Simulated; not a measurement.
# MgB2, r2SCAN: a self-consistent calculation at fixed positions

Program: an electronic-structure code (development build), plane waves with its own PAW datasets. The cell matches entry 1000026 of the Crystallography Open Database, at 0.991 times its volume per atom.

## Input

Lengths are in Å, energies in eV and positions fractional. Keys for the starting density, mixing and convergence are left out.

```yaml
crystal:
  lattice:
    - [3.076101, 0.0, 0.0]
    - [-1.538051, 2.663983, 0.0]
    - [0.0, 0.0, 3.512838]
  atoms:
    - { symbol: Mg, position: [0.0, 0.0, 0.0] }
    - { symbol: B, position: [0.3333, 0.6667, 0.5] }
    - { symbol: B, position: [0.6666, 0.3333, 0.5] }
kpoints:
  mp_grid: { grid: [7, 7, 5], shift: [0.0, 0.0, 0.5] }
magnetization:
  spin_polarized: false
scf:
  occupations: { method: fermi_dirac, width: 0.0137 }
  lower_state_search: "off"
hamiltonian:
  pseudopotentials: { kind: paw }
  xc: r2scan
basis:
  ecutwfc: 500
```

## Result

- Free energy: -2240.0322 eV per cell, -746.6774 eV per atom (its zero depends on the PAW datasets)
- Energy extrapolated to zero smearing: -2240.0317 eV per cell
- Valence electrons: 16
- k-points at the start of the run: 48
- Spin: not polarised

Electrons near each atom are the smooth valence density's integral over a sphere (radii in Å: Mg 1.40, B 1.15). The spheres may overlap, only waves up to 11 Å⁻¹ are summed, and the values aren't ionic charges.

| Atom | Electrons |
|---|---|
| Mg 1 | 9.32 |
| B 2 | 3.22 |
| B 3 | 3.22 |

Long-wave Fourier components of the smooth valence density, as its integral over the cell times exp(-iG·r), in electrons:

| h k l | d, Å | Re | Im |
|---|---|---|---|
| 0 0 1 | 3.513 | 3.99 | 0.00 |
| 0 1 0 | 2.664 | 5.55 | 0.00 |
| 1 0 0 | 2.664 | 5.55 | 0.00 |
| 1 -1 0 | 2.664 | 5.55 | 0.00 |
| 0 1 1 | 2.123 | 6.61 | 0.00 |
| 0 1 -1 | 2.123 | 6.61 | 0.00 |
| 1 0 1 | 2.123 | 6.61 | 0.00 |
| 1 0 -1 | 2.123 | 6.61 | 0.00 |
| 1 -1 1 | 2.123 | 6.61 | 0.00 |
| 1 -1 -1 | 2.123 | 6.61 | 0.00 |
| 0 0 2 | 1.756 | 5.83 | 0.00 |
| 1 1 0 | 1.538 | 4.70 | 0.00 |
| 1 -2 0 | 1.538 | 4.70 | 0.00 |
| 2 -1 0 | 1.538 | 4.70 | 0.00 |

This state isn't known to be the ground state.
